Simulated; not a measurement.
# Zn7Se8, r2SCAN: a self-consistent calculation at fixed positions

Program: an electronic-structure code (development build), plane waves with its own PAW datasets. The cell is a crystal's, with a point defect. It was generated, and needn't be a real material.

## Input

Lengths are in Å, energies in eV and positions fractional. Keys for the starting density, mixing and convergence are left out.

```yaml
crystal:
  lattice:
    - [0.0, 5.74542076, 5.74542076]
    - [5.74542076, 0.0, 5.74542076]
    - [5.74542076, 5.74542076, 0.0]
  atoms:
    - { symbol: Zn, position: [0.0, 0.0, 0.5] }
    - { symbol: Zn, position: [0.0, 0.5, 0.0] }
    - { symbol: Zn, position: [0.0, 0.5, 0.5] }
    - { symbol: Zn, position: [0.5, 0.0, 0.0] }
    - { symbol: Zn, position: [0.5, 0.0, 0.5] }
    - { symbol: Zn, position: [0.5, 0.5, 0.0] }
    - { symbol: Zn, position: [0.5, 0.5, 0.5] }
    - { symbol: Se, position: [0.125, 0.125, 0.125], spin: 0.25 }
    - { symbol: Se, position: [0.125, 0.125, 0.625], spin: 0.25 }
    - { symbol: Se, position: [0.125, 0.625, 0.125], spin: 0.25 }
    - { symbol: Se, position: [0.125, 0.625, 0.625] }
    - { symbol: Se, position: [0.625, 0.125, 0.125], spin: 0.25 }
    - { symbol: Se, position: [0.625, 0.125, 0.625] }
    - { symbol: Se, position: [0.625, 0.625, 0.125] }
    - { symbol: Se, position: [0.625, 0.625, 0.625] }
kpoints:
  mp_grid: { grid: [3, 3, 3], shift: [0.0, 0.0, 0.0] }
magnetization:
  spin_polarized: true
scf:
  occupations: { method: gaussian, width: 0.0257 }
hamiltonian:
  pseudopotentials: { kind: paw }
  xc: r2scan
basis:
  ecutwfc: 500
total_charge: -1
```

## Result

- Free energy: -67109.0793 eV per cell, -4473.9386 eV per atom (its zero depends on the PAW datasets)
- Energy extrapolated to zero smearing: -67109.0777 eV per cell
- Valence electrons: 213
- k-points at the start of the run: 4
- Spin: collinear

Electrons near each atom are the smooth valence density's integral over a sphere (radii in Å: Zn 1.40, Se 1.40). The spheres may overlap, only waves up to 11 Å⁻¹ are summed, and the values aren't ionic charges. The spin moments are the program's own, from other spheres that don't overlap.

| Atom | Electrons | Spin moment, μB |
|---|---|---|
| Zn 1 | 11.24 | 0.00 |
| Zn 2 | 11.24 | 0.00 |
| Zn 3 | 11.24 | 0.00 |
| Zn 4 | 11.24 | 0.00 |
| Zn 5 | 11.24 | 0.00 |
| Zn 6 | 11.24 | 0.00 |
| Zn 7 | 11.22 | 0.00 |
| Se 8 | 15.03 | 0.15 |
| Se 9 | 15.03 | 0.15 |
| Se 10 | 15.03 | 0.15 |
| Se 11 | 15.16 | 0.01 |
| Se 12 | 15.03 | 0.15 |
| Se 13 | 15.16 | 0.01 |
| Se 14 | 15.16 | 0.01 |
| Se 15 | 15.16 | 0.01 |

Long-wave Fourier components of the smooth valence density, as its integral over the cell times exp(-iG·r), in electrons:

| h k l | d, Å | Re | Im |
|---|---|---|---|
| 0 0 1 | 6.634 | -10.8 | -0.12 |
| 0 1 0 | 6.634 | -10.8 | -0.12 |
| 1 0 0 | 6.634 | -10.8 | -0.12 |
| 1 1 1 | 6.634 | -10.8 | 0.12 |
| 0 1 1 | 5.745 | -10.6 | 0.00 |
| 1 0 1 | 5.745 | -10.6 | 0.00 |
| 1 1 0 | 5.745 | -10.6 | 0.00 |
| 0 1 -1 | 4.063 | -9.50 | 0.00 |
| 1 0 -1 | 4.063 | -9.50 | 0.00 |
| 1 1 2 | 4.063 | -9.50 | 0.00 |
| 1 2 1 | 4.063 | -9.50 | 0.00 |
| 1 -1 0 | 4.063 | -9.50 | 0.00 |
| 2 1 1 | 4.063 | -9.50 | 0.00 |
| 0 1 2 | 3.465 | -8.96 | 0.07 |

This state isn't known to be the ground state.
